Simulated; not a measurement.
# V2O4, PBE: a self-consistent calculation at fixed positions

Program: an electronic-structure code (development build), plane waves with its own PAW datasets. The cell is a known structure type with other elements put in, at an estimated volume. It was generated, and needn't be a real material.

## Input

Lengths are in Å, energies in eV and positions fractional. Keys for the starting density, mixing and convergence are left out.

```yaml
crystal:
  lattice:
    - [4.4763183, 0.0, 0.0]
    - [0.0, 4.4763183, 0.0]
    - [0.0, 0.0, 2.94251534]
  atoms:
    - { symbol: V, position: [0.0, 0.0, 0.0], spin: 1.0 }
    - { symbol: V, position: [0.5, 0.5, 0.5], spin: -1.0 }
    - { symbol: O, position: [0.304, 0.304, 0.0] }
    - { symbol: O, position: [0.696, 0.696, 0.0] }
    - { symbol: O, position: [0.804, 0.196, 0.5] }
    - { symbol: O, position: [0.196, 0.804, 0.5] }
kpoints:
  mp_grid: { grid: [4, 4, 6], shift: [0.5, 0.5, 0.5] }
magnetization:
  spin_polarized: true
scf:
  occupations: { method: fermi_dirac }
hamiltonian:
  pseudopotentials: { kind: paw }
  xc: pbe
basis:
  ecutwfc: 420
```

## Result

- Free energy: -8098.6866 eV per cell, -1349.7811 eV per atom (its zero depends on the PAW datasets)
- Energy extrapolated to zero smearing: -8098.6173 eV per cell
- Valence electrons: 50
- k-points at the start of the run: 18
- Spin: collinear
- Total spin moment of the cell: about -2.0 μB

Electrons near each atom are the smooth valence density's integral over a sphere (radii in Å: V 1.40, O 0.95). The spheres may overlap, only waves up to 11 Å⁻¹ are summed, and the values aren't ionic charges. The spin moments are the program's own, from other spheres that don't overlap.

| Atom | Electrons | Spin moment, μB |
|---|---|---|
| V 1 | 13.38 | -0.84 |
| V 2 | 13.38 | -0.84 |
| O 3 | 5.75 | 0.05 |
| O 4 | 5.75 | 0.05 |
| O 5 | 5.75 | 0.05 |
| O 6 | 5.75 | 0.05 |

Long-wave Fourier components of the smooth valence density, as its integral over the cell times exp(-iG·r), in electrons:

| h k l | d, Å | Re | Im |
|---|---|---|---|
| 1 1 0 | 3.165 | 18.9 | 0.00 |
| 1 -1 0 | 3.165 | 18.9 | 0.00 |
| 0 1 1 | 2.459 | 8.88 | 0.00 |
| 0 1 -1 | 2.459 | 8.88 | 0.00 |
| 1 0 1 | 2.459 | 8.88 | 0.00 |
| 1 0 -1 | 2.459 | 8.88 | 0.00 |
| 0 2 0 | 2.238 | 2.02 | 0.00 |
| 2 0 0 | 2.238 | 2.02 | 0.00 |
| 1 1 1 | 2.155 | -11.9 | 0.00 |
| 1 1 -1 | 2.155 | -11.9 | 0.00 |
| 1 -1 1 | 2.155 | 11.9 | 0.00 |
| 1 -1 -1 | 2.155 | 11.9 | 0.00 |
| 1 2 0 | 2.002 | 7.20 | 0.00 |
| 1 -2 0 | 2.002 | -7.20 | 0.00 |

This state isn't known to be the ground state.
